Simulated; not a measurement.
# Ge2, BLYP: a self-consistent calculation at fixed positions

Program: an electronic-structure code (development build), plane waves with its own PAW datasets. The cell is a known structure type with other elements put in, then strained and with its atoms displaced. It was generated, and needn't be a real material.

## Input

Lengths are in Å, energies in eV and positions fractional. Keys for the starting density, mixing and convergence are left out.

```yaml
crystal:
  lattice:
    - [0.001041, 2.848678, 2.807806]
    - [-0.026076, -2.892693, 2.85182]
    - [2.998554, 2.884245, -0.034526]
  atoms:
    - { symbol: Ge, position: [0.033373, 0.918506, 0.961666] }
    - { symbol: Ge, position: [0.292957, 0.229858, 0.461586] }
kpoints:
  mp_grid: { grid: [5, 5, 6], shift: [0.5, 0.0, 0.5] }
magnetization:
  spin_polarized: false
scf:
  occupations: { method: gaussian, width: 0.0658 }
  lower_state_search: "off"
hamiltonian:
  pseudopotentials: { kind: paw }
  xc: blyp
basis:
  ecutwfc: 420
```

## Result

- Free energy: -8610.0964 eV per cell, -4305.0482 eV per atom (its zero depends on the PAW datasets)
- Energy extrapolated to zero smearing: -8610.0964 eV per cell
- Valence electrons: 28
- k-points at the start of the run: 75
- Spin: not polarised

Electrons near each atom are the smooth valence density's integral over a sphere (radii in Å: Ge 1.40). The spheres may overlap, only waves up to 11 Å⁻¹ are summed, and the values aren't ionic charges.

| Atom | Electrons |
|---|---|
| Ge 1 | 13.06 |
| Ge 2 | 13.06 |

Long-wave Fourier components of the smooth valence density, as its integral over the cell times exp(-iG·r), in electrons:

| h k l | d, Å | Re | Im |
|---|---|---|---|
| 0 1 -1 | 3.378 | 11.1 | 13.0 |
| 0 1 0 | 3.338 | 10.3 | -5.18 |
| 1 0 1 | 3.323 | 10.5 | 10.6 |
| 1 0 0 | 3.322 | 7.30 | -12.0 |
| 1 -1 1 | 2.870 | -0.95 | -2.89 |
| 1 1 0 | 2.829 | -0.33 | 4.10 |
| 1 -1 2 | 2.079 | 14.8 | -1.14 |
| 1 1 -1 | 2.062 | 14.4 | -2.35 |
| 1 -1 0 | 2.059 | 12.4 | -7.78 |
| 1 1 1 | 2.045 | 13.7 | 4.55 |
| 0 2 -1 | 2.031 | 12.6 | 5.29 |
| 2 0 1 | 2.000 | 14.2 | -3.44 |
| 0 1 -2 | 1.796 | 4.30 | -5.99 |
| 1 0 2 | 1.782 | 7.69 | -4.64 |

This state isn't known to be the ground state.
